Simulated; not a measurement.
# GdSb, r2SCAN: a self-consistent calculation at fixed positions

Program: an electronic-structure code (development build), plane waves with its own PAW datasets. The cell is a known structure type with other elements put in, at an estimated volume. It was generated, and needn't be a real material.

## Input

Lengths are in Å, energies in eV and positions fractional. Keys for the starting density, mixing and convergence are left out.

```yaml
crystal:
  lattice:
    - [3.844978, 0.0, 0.0]
    - [0.0, 3.844978, 0.0]
    - [0.0, 0.0, 3.174597]
  atoms:
    - { symbol: Gd, position: [0.0, 0.0, 0.0] }
    - { symbol: Sb, position: [0.5, 0.5, 0.5] }
kpoints:
  mp_grid: { grid: [5, 5, 6], shift: [0.5, 0.5, 0.0] }
magnetization:
  spin_polarized: false
scf:
  occupations: { method: gaussian, width: 0.031 }
  lower_state_search: standard
hamiltonian:
  pseudopotentials: { kind: paw }
  xc: r2scan
basis:
  ecutwfc: 500
```

## Result

- Free energy: -15839.1324 eV per cell, -7919.5662 eV per atom (its zero depends on the PAW datasets)
- Energy extrapolated to zero smearing: -15839.1315 eV per cell
- Valence electrons: 33
- k-points at the start of the run: 76 (the crystal's symmetry wasn't imposed)
- Spin: not polarised

Electrons near each atom are the smooth valence density's integral over a sphere (radii in Å: Gd 1.40, Sb 1.40). The spheres may overlap, only waves up to 11 Å⁻¹ are summed, and the values aren't ionic charges.

| Atom | Electrons |
|---|---|
| Gd 1 | 16.02 |
| Sb 2 | 13.37 |

Long-wave Fourier components of the smooth valence density, as the integral over the cell of the density times exp(-iG·r), in electrons:

| h k l | d, Å | Re | Im |
|---|---|---|---|
| 0 1 0 | 3.845 | 1.94 | 0.00 |
| 1 0 0 | 3.845 | 1.94 | 0.00 |
| 0 0 1 | 3.175 | 1.61 | 0.00 |
| 1 1 0 | 2.719 | 17.8 | 0.00 |
| 1 -1 0 | 2.719 | 17.8 | 0.00 |
| 0 1 1 | 2.448 | 16.0 | 0.00 |
| 0 1 -1 | 2.448 | 16.0 | 0.00 |
| 1 0 1 | 2.448 | 16.0 | 0.00 |
| 1 0 -1 | 2.448 | 16.0 | 0.00 |
| 1 1 1 | 2.065 | 1.01 | 0.00 |
| 1 1 -1 | 2.065 | 1.01 | 0.00 |
| 1 -1 1 | 2.065 | 1.01 | 0.00 |
| 1 -1 -1 | 2.065 | 1.01 | 0.00 |
| 0 2 0 | 1.923 | 11.7 | 0.00 |

This state isn't known to be the ground state. Spin polarisation was switched off, and a magnetic state may lie much lower.
